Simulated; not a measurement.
# Ba2I2F2H3NdEu, r2SCAN: a self-consistent calculation at fixed positions

Program: an electronic-structure code (development build), plane waves with its own PAW datasets. The cell is a stack of two films. It was generated, and needn't be a real material.

## Input

Lengths are in Å, energies in eV and positions fractional. Keys for the starting density, mixing and convergence are left out.

```yaml
crystal:
  lattice:
    - [4.363843, -0.190103, 0.016813]
    - [-0.190103, 4.475025, 0.010069]
    - [0.052385, 0.031373, 13.662006]
  atoms:
    - { symbol: Ba, position: [0.16762, 0.534011, 0.276123] }
    - { symbol: Ba, position: [0.693183, 0.067763, 0.059827] }
    - { symbol: I, position: [0.168743, 0.567535, 0.595695] }
    - { symbol: I, position: [0.658091, 0.061865, 0.402145] }
    - { symbol: F, position: [0.656197, 0.532313, 0.172426] }
    - { symbol: F, position: [0.163028, 0.065269, 0.173096] }
    - { symbol: H, position: [0.293085, 0.054786, 0.898785] }
    - { symbol: H, position: [0.743387, 0.047851, 0.762515] }
    - { symbol: H, position: [0.261777, 0.575072, 0.772705] }
    - { symbol: Nd, position: [0.251839, 0.032125, 0.75496] }
    - { symbol: Eu, position: [0.747855, 0.535613, 0.894641] }
kpoints:
  mp_grid: { grid: [4, 4, 2], shift: [0.5, 0.5, 0.5] }
magnetization:
  spin_polarized: false
scf:
  occupations: { method: fermi_dirac }
  lower_state_search: standard
hamiltonian:
  pseudopotentials: { kind: paw }
  xc: r2scan
basis:
  ecutwfc: 500
```

## Result

- Free energy: -44778.6622 eV per cell, -4070.7875 eV per atom (its zero depends on the PAW datasets)
- Energy extrapolated to zero smearing: -44778.4042 eV per cell
- Valence electrons: 102
- k-points at the start of the run: 16
- Spin: not polarised

Electrons near each atom are the smooth valence density's integral over a sphere (radii in Å: Ba 1.40, I 1.40, F 0.96, H 0.66, Nd 1.40, Eu 1.40). The spheres may overlap, only waves up to 11 Å⁻¹ are summed, and the values aren't ionic charges.

| Atom | Electrons |
|---|---|
| Ba 1 | 7.36 |
| Ba 2 | 7.41 |
| I 3 | 15.13 |
| I 4 | 15.16 |
| F 5 | 6.73 |
| F 6 | 6.74 |
| H 7 | 0.65 |
| H 8 | 0.68 |
| H 9 | 0.67 |
| Nd 10 | 11.63 |
| Eu 11 | 14.79 |

Long-wave Fourier components of the smooth valence density, as its integral over the cell times exp(-iG·r), in electrons:

| h k l | d, Å | Re | Im |
|---|---|---|---|
| 0 0 1 | 13.662 | 0.80 | 0.86 |
| 0 0 2 | 6.831 | -8.32 | 2.73 |
| 0 0 3 | 4.554 | -7.64 | 2.85 |
| 0 1 0 | 4.463 | -2.67 | -1.29 |
| 1 0 0 | 4.352 | -0.83 | 2.03 |
| 0 1 1 | 4.248 | -9.75 | -8.94 |
| 0 1 -1 | 4.236 | 3.11 | 6.14 |
| 1 0 1 | 4.156 | 9.51 | 19.6 |
| 1 0 -1 | 4.137 | -13.7 | 8.86 |
| 0 1 2 | 3.745 | 1.02 | 7.68 |
| 0 1 -2 | 3.727 | -7.31 | -6.49 |
| 1 0 2 | 3.684 | -27.6 | 7.49 |
| 1 0 -2 | 3.657 | 20.9 | 27.2 |
| 0 0 4 | 3.415 | -18.9 | 7.54 |

This state isn't known to be the ground state.
